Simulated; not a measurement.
# Si2Sn10B4, a composed functional: a self-consistent calculation at fixed positions

Program: an electronic-structure code (development build), plane waves with its own PAW datasets. The cell is a known structure type with other elements put in, then strained and with its atoms displaced. It was generated, and needn't be a real material.

## Input

Lengths are in Å, energies in eV and positions fractional. Keys for the starting density, mixing and convergence are left out.

```yaml
crystal:
  lattice:
    - [-0.025857, 6.811462, -0.048854]
    - [6.866246, -0.025857, -0.014043]
    - [3.433077, 3.437618, -6.318272]
  atoms:
    - { symbol: Si, position: [0.261351, 0.284677, 0.495413] }
    - { symbol: Si, position: [0.757013, 0.719746, 0.533726] }
    - { symbol: Sn, position: [0.79211, 0.272963, 0.74044] }
    - { symbol: Sn, position: [0.32218, 0.472093, 0.710733] }
    - { symbol: Sn, position: [0.486222, 0.958633, 0.718548] }
    - { symbol: Sn, position: [0.955252, 0.851269, 0.66882] }
    - { symbol: Sn, position: [0.725714, 0.486231, 0.25683] }
    - { symbol: Sn, position: [0.213272, 0.69059, 0.291473] }
    - { symbol: Sn, position: [0.072254, 0.207799, 0.244043] }
    - { symbol: Sn, position: [0.498568, 0.988171, 0.29374] }
    - { symbol: Sn, position: [0.018851, 0.001281, 0.982172] }
    - { symbol: Sn, position: [0.514787, 0.5576, 0.022146] }
    - { symbol: B, position: [0.927106, 0.359416, 0.973329] }
    - { symbol: B, position: [0.359833, 0.128165, 0.979787] }
    - { symbol: B, position: [0.198013, 0.623512, 0.978525] }
    - { symbol: B, position: [0.635075, 0.862115, 0.981095] }
kpoints:
  mp_grid: { grid: [3, 3, 3], shift: [0.5, 0.5, 0.5] }
magnetization:
  spin_polarized: false
scf:
  occupations: { method: fermi_dirac }
  lower_state_search: "off"
hamiltonian:
  pseudopotentials: { kind: paw }
  xc: { exchange: { pbe: 0.75, slater: 0.25 }, correlation: pbe }
basis:
  ecutwfc: 420
```

## Result

- Free energy: -61589.0230 eV per cell, -3849.3139 eV per atom (its zero depends on the PAW datasets)
- Energy extrapolated to zero smearing: -61588.9100 eV per cell
- Valence electrons: 160
- k-points at the start of the run: 14
- Spin: not polarised

Electrons near each atom are the smooth valence density's integral over a sphere (radii in Å: Si 1.40, Sn 1.40, B 1.15). The spheres may overlap, only waves up to 11 Å⁻¹ are summed, and the values aren't ionic charges.

| Atom | Electrons |
|---|---|
| Si 1 | 3.28 |
| Si 2 | 3.30 |
| Sn 3 | 12.27 |
| Sn 4 | 12.34 |
| Sn 5 | 12.37 |
| Sn 6 | 12.39 |
| Sn 7 | 12.26 |
| Sn 8 | 12.37 |
| Sn 9 | 12.33 |
| Sn 10 | 12.18 |
| Sn 11 | 12.30 |
| Sn 12 | 12.70 |
| B 13 | 2.44 |
| B 14 | 2.52 |
| B 15 | 2.52 |
| B 16 | 2.74 |

Long-wave Fourier components of the smooth valence density, as its integral over the cell times exp(-iG·r), in electrons:

| h k l | d, Å | Re | Im |
|---|---|---|---|
| 0 0 1 | 6.286 | 9.60 | 0.33 |
| 0 1 1 | 6.037 | -0.79 | 5.08 |
| 1 0 1 | 6.025 | -7.26 | 0.72 |
| 0 1 0 | 6.016 | 3.48 | 2.28 |
| 1 0 0 | 5.953 | -3.11 | -3.67 |
| 1 -1 0 | 4.854 | 2.52 | 8.42 |
| 1 1 1 | 4.817 | -7.14 | -8.42 |
| 1 -1 1 | 3.856 | 9.88 | 8.50 |
| 1 1 2 | 3.848 | 15.0 | 0.57 |
| 1 -1 -1 | 3.829 | 20.6 | -0.60 |
| 1 1 0 | 3.800 | 16.2 | -8.46 |
| 1 0 2 | 3.592 | 7.98 | -2.83 |
| 0 1 2 | 3.584 | 2.07 | 12.0 |
| 0 1 -1 | 3.571 | -3.32 | -9.39 |

This state isn't known to be the ground state.
